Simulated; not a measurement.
# Au2Bi6Cs2, LDA: a self-consistent calculation at fixed positions

Program: an electronic-structure code (development build), plane waves with its own PAW datasets. The cell is a known structure type with other elements put in, at an estimated volume, with no exact symmetry. It was generated, and needn't be a real material.

## Input

Lengths are in Å, energies in eV and positions fractional. Keys for the starting density, mixing and convergence are left out.

```yaml
crystal:
  lattice:
    - [-0.07995283, 7.96499478, -0.06404485]
    - [7.98686356, -0.07995283, -0.02151569]
    - [3.96915839, 3.98926378, -5.80600261]
  atoms:
    - { symbol: Au, position: [0.986365, 0.98893, 0.015619] }
    - { symbol: Au, position: [0.500947, 0.512738, 0.995165] }
    - { symbol: Bi, position: [0.23519, 0.237126, 0.991431] }
    - { symbol: Bi, position: [0.231553, 0.765283, 0.009178] }
    - { symbol: Bi, position: [0.774837, 0.789754, 0.990535] }
    - { symbol: Bi, position: [0.769814, 0.226058, 0.006935] }
    - { symbol: Bi, position: [0.718421, 0.723173, 0.552664] }
    - { symbol: Bi, position: [0.297572, 0.283457, 0.428966] }
    - { symbol: Cs, position: [0.754469, 0.258502, 0.489366] }
    - { symbol: Cs, position: [0.260579, 0.747286, 0.508439] }
kpoints:
  mp_grid: { grid: [3, 3, 3], shift: [0.0, 0.0, 0.0] }
magnetization:
  spin_polarized: false
scf:
  occupations: { method: fermi_dirac }
  lower_state_search: "off"
hamiltonian:
  pseudopotentials: { kind: paw }
  xc: lda
basis:
  ecutwfc: 420
```

## Result

- Free energy: -109252.4211 eV per cell, -10925.2421 eV per atom (its zero depends on the PAW datasets)
- Energy extrapolated to zero smearing: -109252.3096 eV per cell
- Valence electrons: 146
- k-points at the start of the run: 14
- Spin: not polarised

Electrons near each atom are the smooth valence density's integral over a sphere (radii in Å: Au 1.40, Bi 1.40, Cs 1.40). The spheres may overlap, only waves up to 11 Å⁻¹ are summed, and the values aren't ionic charges.

| Atom | Electrons |
|---|---|
| Au 1 | 18.23 |
| Au 2 | 18.06 |
| Bi 3 | 12.80 |
| Bi 4 | 12.80 |
| Bi 5 | 12.90 |
| Bi 6 | 12.82 |
| Bi 7 | 12.84 |
| Bi 8 | 12.85 |
| Cs 9 | 6.69 |
| Cs 10 | 6.69 |

Long-wave Fourier components of the smooth valence density, as its integral over the cell times exp(-iG·r), in electrons:

| h k l | d, Å | Re | Im |
|---|---|---|---|
| 1 0 1 | 6.602 | 3.51 | -0.79 |
| 0 1 1 | 6.581 | 2.06 | -0.02 |
| 0 1 0 | 6.547 | 2.04 | 2.38 |
| 1 0 0 | 6.502 | -0.40 | 1.77 |
| 0 0 1 | 5.763 | 46.4 | -2.36 |
| 1 -1 0 | 5.696 | 45.2 | 3.17 |
| 1 1 1 | 5.583 | 45.4 | 1.14 |
| 1 -1 1 | 4.066 | 19.2 | 3.45 |
| 1 1 2 | 4.041 | 19.6 | -3.84 |
| 1 -1 -1 | 4.036 | 20.3 | 3.07 |
| 0 2 1 | 3.993 | 19.2 | 0.88 |
| 2 0 1 | 3.982 | 18.4 | 0.93 |
| 1 1 0 | 3.979 | 20.2 | 4.37 |
| 1 0 2 | 3.482 | 12.0 | -1.54 |

This state isn't known to be the ground state.
